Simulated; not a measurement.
# Ag2Mg2As2, r2SCAN: a self-consistent calculation at fixed positions

Program: an electronic-structure code (development build), plane waves with its own PAW datasets. The cell is disordered. It was generated, and needn't be a real material.

## Input

Lengths are in Å, energies in eV and positions fractional. Keys for the starting density, mixing and convergence are left out.

```yaml
crystal:
  lattice:
    - [5.252362, -0.550439, 0.877965]
    - [-0.742707, 5.534367, 0.120182]
    - [-0.023298, -0.670577, 4.401156]
  atoms:
    - { symbol: Ag, position: [0.206346, 0.817834, 0.941057] }
    - { symbol: Ag, position: [0.394048, 0.151702, 0.463064] }
    - { symbol: Mg, position: [0.067315, 0.485441, 0.414457] }
    - { symbol: Mg, position: [0.825151, 0.118343, 0.983178] }
    - { symbol: As, position: [0.652862, 0.788296, 0.520941] }
    - { symbol: As, position: [0.642635, 0.538392, 0.991224] }
kpoints:
  mp_grid: { grid: [4, 4, 4], shift: [0.5, 0.0, 0.0] }
magnetization:
  spin_polarized: false
scf:
  occupations: { method: methfessel_paxton, width: 0.1879 }
  lower_state_search: "off"
hamiltonian:
  pseudopotentials: { kind: paw }
  xc: r2scan
basis:
  ecutwfc: 500
```

## Result

- Free energy: -28788.7605 eV per cell, -4798.1267 eV per atom (its zero depends on the PAW datasets)
- Energy extrapolated to zero smearing: -28788.7615 eV per cell
- Valence electrons: 88
- k-points at the start of the run: 32
- Spin: not polarised

Electrons near each atom are the smooth valence density's integral over a sphere (radii in Å: Ag 1.40, Mg 1.40, As 1.40). The spheres may overlap, only waves up to 11 Å⁻¹ are summed, and the values aren't ionic charges.

| Atom | Electrons |
|---|---|
| Ag 1 | 18.04 |
| Ag 2 | 17.98 |
| Mg 3 | 8.80 |
| Mg 4 | 8.88 |
| As 5 | 14.03 |
| As 6 | 13.95 |

Long-wave Fourier components of the smooth valence density, as the integral over the cell of the density times exp(-iG·r), in electrons:

| h k l | d, Å | Re | Im |
|---|---|---|---|
| 0 1 0 | 5.414 | 4.70 | 10.7 |
| 1 0 0 | 5.154 | -12.1 | -1.22 |
| 0 0 1 | 4.367 | 0.55 | 0.98 |
| 1 -1 0 | 4.204 | -2.60 | -11.7 |
| 1 0 1 | 3.606 | 10.2 | 4.38 |
| 0 1 -1 | 3.562 | 4.72 | 6.15 |
| 1 1 0 | 3.392 | -5.17 | -6.89 |
| 1 -1 1 | 3.369 | -4.93 | -5.08 |
| 0 1 1 | 3.256 | -11.9 | 14.2 |
| 1 0 -1 | 3.112 | 11.3 | 5.13 |
| 1 -1 -1 | 2.774 | -4.93 | -5.56 |
| 1 1 1 | 2.732 | 49.3 | 0.19 |
| 0 2 0 | 2.707 | -4.37 | -7.71 |
| 1 -2 0 | 2.638 | -1.09 | -2.12 |

This state isn't known to be the ground state.
